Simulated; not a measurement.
# C5NSePH6, a composed functional: a self-consistent calculation at fixed positions

Program: an electronic-structure code (development build), plane waves with its own PAW datasets. The system is an isolated atom, molecule or cluster in a periodic box.

## Input

Lengths are in Å, energies in eV and positions fractional. Keys for the starting density, mixing and convergence are left out.

```yaml
crystal:
  lattice:
    - [12.36945, 0.0, 0.0]
    - [0.0, 14.888189, 0.0]
    - [0.0, 0.0, 14.207965]
  atoms:
    - { symbol: C, position: [0.548905601, 0.416523626, 0.613967111] }
    - { symbol: C, position: [0.479635028, 0.352532344, 0.578121537] }
    - { symbol: C, position: [0.443383957, 0.35917711, 0.486135008] }
    - { symbol: "N", position: [0.474108849, 0.430262954, 0.430313976] }
    - { symbol: C, position: [0.540611779, 0.491264148, 0.461784608] }
    - { symbol: C, position: [0.584010729, 0.487757576, 0.554603094] }
    - { symbol: Se, position: [0.5855227, 0.591706152, 0.378296115] }
    - { symbol: P, position: [0.421818003, 0.614399083, 0.314672083] }
    - { symbol: H, position: [0.585563703, 0.412175238, 0.685327917] }
    - { symbol: H, position: [0.455143752, 0.300295086, 0.621483068] }
    - { symbol: H, position: [0.388546889, 0.313065188, 0.458079407] }
    - { symbol: H, position: [0.638557094, 0.540041053, 0.580653317] }
    - { symbol: H, position: [0.404253931, 0.699704914, 0.350659909] }
    - { symbol: H, position: [0.361442906, 0.56893948, 0.379055129] }
kpoints:
  mp_grid: { grid: [1, 1, 1], shift: [0.0, 0.0, 0.0] }
magnetization:
  spin_polarized: false
scf:
  occupations: { method: fermi_dirac }
  lower_state_search: "off"
hamiltonian:
  pseudopotentials: { kind: paw }
  xc: { exchange: r2scan, correlation: pbesol }
basis:
  ecutwfc: 500
```

## Result

- Free energy: -7989.8195 eV per cell, -570.7014 eV per atom (its zero depends on the PAW datasets)
- Energy extrapolated to zero smearing: -7989.8195 eV per cell
- Valence electrons: 52
- k-points at the start of the run: 1
- Spin: not polarised

Electrons near each atom are the smooth valence density's integral over a sphere (radii in Å: C 1.06, N 1.02, Se 1.40, P 1.39, H 0.66). The spheres may overlap, only waves up to 11 Å⁻¹ are summed, and the values aren't ionic charges.

| Atom | Electrons |
|---|---|
| C 1 | 4.64 |
| C 2 | 4.82 |
| C 3 | 4.80 |
| N 4 | 5.51 |
| C 5 | 4.68 |
| C 6 | 4.60 |
| Se 7 | 15.22 |
| P 8 | 5.03 |
| H 9 | 0.85 |
| H 10 | 0.95 |
| H 11 | 0.94 |
| H 12 | 0.87 |
| H 13 | 0.78 |
| H 14 | 0.79 |

Long-wave Fourier components of the smooth valence density, as its integral over the cell times exp(-iG·r), in electrons:

| h k l | d, Å | Re | Im |
|---|---|---|---|
| 0 1 0 | 14.888 | -41.0 | 0.30 |
| 0 0 1 | 14.208 | -39.5 | -12.7 |
| 1 0 0 | 12.369 | -45.2 | 6.28 |
| 0 1 1 | 10.279 | 43.2 | 13.0 |
| 0 1 -1 | 10.279 | 19.4 | -7.43 |
| 1 1 0 | 9.514 | 31.8 | -5.90 |
| 1 -1 0 | 9.514 | 39.2 | -7.87 |
| 1 0 1 | 9.329 | 35.0 | 5.17 |
| 1 0 -1 | 9.329 | 34.1 | -15.6 |
| 1 1 1 | 7.905 | -34.2 | -4.59 |
| 1 1 -1 | 7.905 | -13.0 | 9.12 |
| 1 -1 1 | 7.905 | -21.6 | -1.11 |
| 1 -1 -1 | 7.905 | -40.6 | 19.1 |
| 0 2 0 | 7.444 | 16.7 | -2.64 |

This state isn't known to be the ground state.
